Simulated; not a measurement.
# Ta2S6Cu2, LDA: a self-consistent calculation at fixed positions

Program: an electronic-structure code (development build), plane waves with its own PAW datasets. The cell is a known structure type with other elements put in, then strained and with its atoms displaced. It was generated, and needn't be a real material.

## Input

Lengths are in Å, energies in eV and positions fractional. Keys for the starting density, mixing and convergence are left out.

```yaml
crystal:
  lattice:
    - [3.373117, -0.00813, -0.020418]
    - [1.703491, -7.05786, 0.090755]
    - [0.04687, 0.111278, -7.758232]
  atoms:
    - { symbol: Ta, position: [0.279834, 0.483175, 0.741889] }
    - { symbol: Ta, position: [0.739269, 0.516554, 0.239159] }
    - { symbol: S, position: [0.890527, 0.214937, 0.765456] }
    - { symbol: S, position: [0.106087, 0.775099, 0.241766] }
    - { symbol: Cu, position: [0.018452, 0.005291, 0.492843] }
    - { symbol: Cu, position: [0.999041, 0.996877, 0.992625] }
    - { symbol: S, position: [0.699707, 0.654159, 0.576529] }
    - { symbol: S, position: [0.337347, 0.340996, 0.059451] }
    - { symbol: S, position: [0.331819, 0.343186, 0.423132] }
    - { symbol: S, position: [0.689372, 0.652928, 0.921056] }
kpoints:
  mp_grid: { grid: [6, 3, 3], shift: [0.0, 0.5, 0.0] }
magnetization:
  spin_polarized: false
scf:
  occupations: { method: fermi_dirac }
  lower_state_search: "off"
hamiltonian:
  pseudopotentials: { kind: paw }
  xc: lda
basis:
  ecutwfc: 420
```

## Result

- Free energy: -37699.4637 eV per cell, -3769.9464 eV per atom (its zero depends on the PAW datasets)
- Energy extrapolated to zero smearing: -37699.4483 eV per cell
- Valence electrons: 100
- k-points at the start of the run: 28
- Spin: not polarised

Electrons near each atom are the smooth valence density's integral over a sphere (radii in Å: Ta 1.40, S 1.32, Cu 1.40). The spheres may overlap, only waves up to 11 Å⁻¹ are summed, and the values aren't ionic charges.

| Atom | Electrons |
|---|---|
| Ta 1 | 11.35 |
| Ta 2 | 11.28 |
| S 3 | 5.38 |
| S 4 | 5.41 |
| Cu 5 | 18.09 |
| Cu 6 | 18.17 |
| S 7 | 5.43 |
| S 8 | 5.41 |
| S 9 | 5.38 |
| S 10 | 5.44 |

Long-wave Fourier components of the smooth valence density, as the integral over the cell of the density times exp(-iG·r), in electrons:

| h k l | d, Å | Re | Im |
|---|---|---|---|
| 0 0 1 | 7.755 | 1.17 | 0.60 |
| 0 1 0 | 7.052 | 4.03 | -0.36 |
| 0 1 -1 | 5.293 | -4.46 | 0.66 |
| 0 1 1 | 5.144 | 4.16 | 0.52 |
| 0 0 2 | 3.878 | 17.0 | 1.84 |
| 0 2 0 | 3.526 | 35.0 | -0.94 |
| 0 1 -2 | 3.440 | 38.6 | -5.16 |
| 0 1 2 | 3.357 | 40.7 | 3.47 |
| 1 1 0 | 3.284 | 28.8 | -1.20 |
| 1 0 0 | 3.277 | 27.8 | -1.03 |
| 0 2 -1 | 3.245 | -4.26 | 1.24 |
| 0 2 1 | 3.175 | 3.47 | 1.63 |
| 1 0 1 | 3.038 | 5.55 | 1.96 |
| 1 1 1 | 3.030 | -5.26 | 2.23 |

This state isn't known to be the ground state.
